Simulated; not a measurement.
# O8H2Na4, PBE: a self-consistent calculation at fixed positions

Program: an electronic-structure code (development build), plane waves with its own PAW datasets. The cell is a known structure type with other elements put in, at an estimated volume. It was generated, and needn't be a real material.

## Input

Lengths are in Å, energies in eV and positions fractional. Keys for the starting density, mixing and convergence are left out.

```yaml
crystal:
  lattice:
    - [0.0, 4.377662, 4.377662]
    - [4.377662, 0.0, 4.377662]
    - [4.377662, 4.377662, 0.0]
  atoms:
    - { symbol: O, position: [0.26225, 0.26225, 0.26225] }
    - { symbol: O, position: [0.28674, 0.73775, 0.73775] }
    - { symbol: O, position: [0.26225, 0.26225, 0.71326] }
    - { symbol: O, position: [0.73775, 0.28674, 0.73775] }
    - { symbol: O, position: [0.71326, 0.26225, 0.26225] }
    - { symbol: O, position: [0.73775, 0.73775, 0.73775] }
    - { symbol: O, position: [0.26225, 0.71326, 0.26225] }
    - { symbol: O, position: [0.73775, 0.73775, 0.28674] }
    - { symbol: H, position: [0.375, 0.375, 0.375] }
    - { symbol: H, position: [0.625, 0.625, 0.625] }
    - { symbol: Na, position: [0.0, 0.0, 0.0] }
    - { symbol: Na, position: [0.5, 0.0, 0.0] }
    - { symbol: Na, position: [0.0, 0.0, 0.5] }
    - { symbol: Na, position: [0.0, 0.5, 0.0] }
kpoints:
  mp_grid: { grid: [4, 4, 4], shift: [0.0, 0.0, 0.0] }
magnetization:
  spin_polarized: false
scf:
  occupations: { method: methfessel_paxton, width: 0.2755 }
  lower_state_search: "off"
hamiltonian:
  pseudopotentials: { kind: paw }
  xc: pbe
basis:
  ecutwfc: 420
```

## Result

- Free energy: -10489.6669 eV per cell, -749.2619 eV per atom (its zero depends on the PAW datasets)
- Energy extrapolated to zero smearing: -10489.6103 eV per cell
- Valence electrons: 86
- k-points at the start of the run: 8
- Spin: not polarised

Electrons near each atom are the smooth valence density's integral over a sphere (radii in Å: O 0.95, H 0.66, Na 1.40). The spheres may overlap, only waves up to 11 Å⁻¹ are summed, and the values aren't ionic charges.

| Atom | Electrons |
|---|---|
| O 1 | 5.27 |
| O 2 | 5.27 |
| O 3 | 5.27 |
| O 4 | 5.27 |
| O 5 | 5.27 |
| O 6 | 5.27 |
| O 7 | 5.27 |
| O 8 | 5.27 |
| H 9 | 0.37 |
| H 10 | 0.37 |
| Na 11 | 8.56 |
| Na 12 | 8.56 |
| Na 13 | 8.56 |
| Na 14 | 8.56 |

Long-wave Fourier components of the smooth valence density, as its integral over the cell times exp(-iG·r), in electrons:

| h k l | d, Å | Re | Im |
|---|---|---|---|
| 0 0 1 | 5.055 | 9.56 | 0.00 |
| 0 1 0 | 5.055 | 9.56 | 0.00 |
| 1 0 0 | 5.055 | 9.56 | 0.00 |
| 1 1 1 | 5.055 | -9.56 | 0.00 |
| 0 1 -1 | 3.095 | 1.74 | 0.00 |
| 1 0 -1 | 3.095 | 1.74 | 0.00 |
| 1 1 2 | 3.095 | -1.74 | 0.00 |
| 1 2 1 | 3.095 | -1.74 | 0.00 |
| 1 -1 0 | 3.095 | 1.74 | 0.00 |
| 2 1 1 | 3.095 | -1.74 | 0.00 |
| 0 1 2 | 2.640 | 14.4 | 0.00 |
| 0 2 1 | 2.640 | 14.4 | 0.00 |
| 1 0 2 | 2.640 | 14.4 | 0.00 |
| 1 1 -1 | 2.640 | -14.4 | 0.00 |

This state isn't known to be the ground state.
